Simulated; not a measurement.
# Cu2YbAs4, PBE: a self-consistent calculation at fixed positions

Program: an electronic-structure code (development build), plane waves with its own PAW datasets. The cell is a crystal's, with a point defect. It was generated, and needn't be a real material.

## Input

Lengths are in Å, energies in eV and positions fractional. Keys for the starting density, mixing and convergence are left out.

```yaml
crystal:
  lattice:
    - [3.822101, -0.057083, 0.012429]
    - [-0.057083, 3.785286, 0.022832]
    - [0.031518, 0.0579, 9.89855]
  symmetry: { detect: false, time_reversal: true }
  atoms:
    - { symbol: Cu, position: [0.743807, 0.262778, 0.495742], spin: 1.0 }
    - { symbol: Cu, position: [0.23331, 0.75994, 0.515062], spin: 1.0 }
    - { symbol: Yb, position: [0.251841, 0.268689, 0.243157], spin: 1.0 }
    - { symbol: As, position: [0.750438, 0.246445, 0.9996] }
    - { symbol: As, position: [0.262707, 0.758184, 0.998738] }
    - { symbol: As, position: [0.766514, 0.768108, 0.335572] }
    - { symbol: As, position: [0.230255, 0.245207, 0.662256] }
kpoints:
  mp_grid: { grid: [5, 5, 2], shift: [0.0, 0.0, 0.5] }
magnetization:
  spin_polarized: true
scf:
  occupations: { method: gaussian, width: 0.2143 }
  lower_state_search: standard
hamiltonian:
  pseudopotentials: { kind: paw }
  xc: pbe
basis:
  ecutwfc: 420
```

## Result

- Free energy: -46471.1409 eV per cell, -6638.7344 eV per atom (its zero depends on the PAW datasets)
- Energy extrapolated to zero smearing: -46471.0755 eV per cell
- Valence electrons: 122
- k-points at the start of the run: 25
- Spin: collinear, with every site's spin moment under 0.01 μB

Electrons near each atom are the smooth valence density's integral over a sphere (radii in Å: Cu 1.40, Yb 1.40, As 1.40). The spheres may overlap, only waves up to 11 Å⁻¹ are summed, and the values aren't ionic charges.

| Atom | Electrons |
|---|---|
| Cu 1 | 18.72 |
| Cu 2 | 18.72 |
| Yb 3 | 22.16 |
| As 4 | 13.91 |
| As 5 | 13.92 |
| As 6 | 14.30 |
| As 7 | 13.92 |

Long-wave Fourier components of the smooth valence density, as its integral over the cell times exp(-iG·r), in electrons:

| h k l | d, Å | Re | Im |
|---|---|---|---|
| 0 0 1 | 9.898 | -22.0 | -21.6 |
| 0 0 2 | 4.949 | 26.9 | -3.92 |
| 1 0 0 | 3.821 | 2.57 | -18.3 |
| 0 1 0 | 3.784 | 0.04 | -18.3 |
| 1 0 1 | 3.572 | -0.35 | -0.26 |
| 1 0 -1 | 3.556 | -6.03 | -1.33 |
| 0 1 1 | 3.549 | -0.69 | 0.82 |
| 0 1 -1 | 3.520 | 1.06 | -2.02 |
| 0 0 3 | 3.299 | 10.5 | 21.0 |
| 1 0 2 | 3.034 | -23.3 | 16.0 |
| 0 1 2 | 3.023 | -14.0 | 16.4 |
| 1 0 -2 | 3.014 | 21.8 | 16.9 |
| 0 1 -2 | 2.989 | 17.3 | 15.0 |
| 1 -1 0 | 2.730 | -12.2 | -0.86 |

This state isn't known to be the ground state.
